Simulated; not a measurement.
# Cr4Si8, r2SCAN: a self-consistent calculation at fixed positions

Program: an electronic-structure code (development build), plane waves with its own PAW datasets. The cell is a known structure type with other elements put in, at an estimated volume. It was generated, and needn't be a real material.

## Input

Lengths are in Å, energies in eV and positions fractional. Keys for the starting density, mixing and convergence are left out.

```yaml
crystal:
  lattice:
    - [0.0, 4.740594, 0.0]
    - [0.0, -2.370297, 8.049472]
    - [4.130627, 2.370297, 0.0]
  atoms:
    - { symbol: Cr, position: [0.87296, 0.74592, 0.0] }
    - { symbol: Cr, position: [0.12704, 0.25408, 0.0] }
    - { symbol: Cr, position: [0.37704, 0.75408, 0.5] }
    - { symbol: Cr, position: [0.12296, 0.24592, 0.5] }
    - { symbol: Si, position: [0.58141, 0.16282, 0.0] }
    - { symbol: Si, position: [0.41859, 0.83718, 0.0] }
    - { symbol: Si, position: [0.66859, 0.33718, 0.5] }
    - { symbol: Si, position: [0.83141, 0.66282, 0.5] }
    - { symbol: Si, position: [0.83537, 0.0, 0.32926] }
    - { symbol: Si, position: [0.16463, 0.0, 0.67074] }
    - { symbol: Si, position: [0.41463, 0.5, 0.17074] }
    - { symbol: Si, position: [0.08537, 0.5, 0.82926] }
kpoints:
  mp_grid: { grid: [5, 3, 4], shift: [0.0, 0.5, 0.5] }
magnetization:
  spin_polarized: false
scf:
  occupations: { method: fermi_dirac, width: 0.0158 }
  lower_state_search: "off"
hamiltonian:
  pseudopotentials: { kind: paw }
  xc: r2scan
basis:
  ecutwfc: 500
```

## Result

- Free energy: -18643.0038 eV per cell, -1553.5836 eV per atom (its zero depends on the PAW datasets)
- Energy extrapolated to zero smearing: -18643.0002 eV per cell
- Valence electrons: 88
- k-points at the start of the run: 30
- Spin: not polarised

Electrons near each atom are the smooth valence density's integral over a sphere (radii in Å: Cr 1.40, Si 1.40). The spheres may overlap, only waves up to 11 Å⁻¹ are summed, and the values aren't ionic charges.

| Atom | Electrons |
|---|---|
| Cr 1 | 14.27 |
| Cr 2 | 14.27 |
| Cr 3 | 14.27 |
| Cr 4 | 14.27 |
| Si 5 | 3.55 |
| Si 6 | 3.55 |
| Si 7 | 3.55 |
| Si 8 | 3.55 |
| Si 9 | 3.57 |
| Si 10 | 3.57 |
| Si 11 | 3.57 |
| Si 12 | 3.57 |

Long-wave Fourier components of the smooth valence density, as the integral over the cell of the density times exp(-iG·r), in electrons:

| h k l | d, Å | Re | Im |
|---|---|---|---|
| 0 2 0 | 4.025 | -40.1 | 0.00 |
| 1 0 0 | 3.984 | 14.0 | -14.0 |
| 1 0 1 | 3.984 | 14.0 | 14.0 |
| 1 -1 0 | 3.984 | 14.0 | 14.0 |
| 1 -1 1 | 3.984 | 14.0 | -14.0 |
| 0 1 1 | 3.675 | -0.70 | 0.00 |
| 0 1 -1 | 3.675 | -0.70 | 0.00 |
| 1 1 0 | 3.264 | -13.5 | -13.5 |
| 1 1 1 | 3.264 | -13.5 | 13.5 |
| 1 -2 0 | 3.264 | -13.5 | 13.5 |
| 1 -2 1 | 3.264 | -13.5 | -13.5 |
| 1 2 0 | 2.535 | -9.43 | 9.43 |
| 1 2 1 | 2.535 | -9.44 | -9.44 |
| 1 -3 0 | 2.535 | -9.43 | -9.43 |

This state isn't known to be the ground state. Spin polarisation was switched off, and a magnetic state may lie much lower.
